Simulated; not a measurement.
# Li6Au4, a composed functional: a self-consistent calculation at fixed positions

Program: an electronic-structure code (development build), plane waves with its own PAW datasets. The cell is a known structure type with other elements put in, at an estimated volume. It was generated, and needn't be a real material.

## Input

Lengths are in Å, energies in eV and positions fractional. Keys for the starting density, mixing and convergence are left out.

```yaml
crystal:
  lattice:
    - [7.187598, 0.0, 0.0]
    - [0.0, 7.187598, 0.0]
    - [0.0, 0.0, 3.688684]
  atoms:
    - { symbol: Li, position: [0.181, 0.681, 0.5] }
    - { symbol: Li, position: [0.319, 0.181, 0.5] }
    - { symbol: Li, position: [0.819, 0.319, 0.5] }
    - { symbol: Li, position: [0.681, 0.819, 0.5] }
    - { symbol: Au, position: [0.389, 0.889, 0.0] }
    - { symbol: Au, position: [0.111, 0.389, 0.0] }
    - { symbol: Au, position: [0.611, 0.111, 0.0] }
    - { symbol: Au, position: [0.889, 0.611, 0.0] }
    - { symbol: Li, position: [0.0, 0.0, 0.0] }
    - { symbol: Li, position: [0.5, 0.5, 0.0] }
kpoints:
  mp_grid: { grid: [2, 2, 3], shift: [0, 0, 0] }
magnetization:
  spin_polarized: false
scf:
  occupations: { method: fermi_dirac }
hamiltonian:
  pseudopotentials: { kind: paw }
  xc: { preset: r2scan0, exx: 0.151 }
basis:
  ecutwfc: 500
```

## Result

The hybrid ran on the mesh above. Its free energy and density were then corrected to a 3×3×5 mesh, by adding the change that an r2SCAN run showed between the two meshes.

- Free energy: -53878.7903 eV per cell, -5387.8790 eV per atom (its zero depends on the PAW datasets)
- Valence electrons: 94
- k-points at the start of the run: 6
- Spin: not polarised

Electrons near each atom are the smooth valence density's integral over a sphere (radii in Å: Li 1.40, Au 1.40). The spheres may overlap, only waves up to 11 Å⁻¹ are summed, and the values aren't ionic charges.

| Atom | Electrons |
|---|---|
| Li 1 | 2.62 |
| Li 2 | 2.62 |
| Li 3 | 2.62 |
| Li 4 | 2.62 |
| Au 5 | 18.10 |
| Au 6 | 18.10 |
| Au 7 | 18.10 |
| Au 8 | 18.10 |
| Li 9 | 2.49 |
| Li 10 | 2.49 |

Long-wave Fourier components of the smooth valence density, as its integral over the cell times exp(-iG·r), in electrons:

| h k l | d, Å | Re | Im |
|---|---|---|---|
| 1 1 0 | 5.082 | -34.5 | 0.00 |
| 1 -1 0 | 5.082 | -34.5 | 0.00 |
| 0 0 1 | 3.689 | 51.0 | 0.00 |
| 0 2 0 | 3.594 | 7.90 | 0.00 |
| 2 0 0 | 3.594 | 7.90 | 0.00 |
| 1 2 0 | 3.214 | 26.3 | 0.00 |
| 1 -2 0 | 3.214 | -26.3 | 0.00 |
| 2 1 0 | 3.214 | -26.3 | 0.00 |
| 2 -1 0 | 3.214 | 26.3 | 0.00 |
| 1 1 1 | 2.985 | -22.3 | 0.00 |
| 1 1 -1 | 2.985 | -22.3 | 0.00 |
| 1 -1 1 | 2.985 | -22.3 | 0.00 |
| 1 -1 -1 | 2.985 | -22.3 | 0.00 |
| 0 2 1 | 2.574 | 14.7 | 0.00 |

This state isn't known to be the ground state.
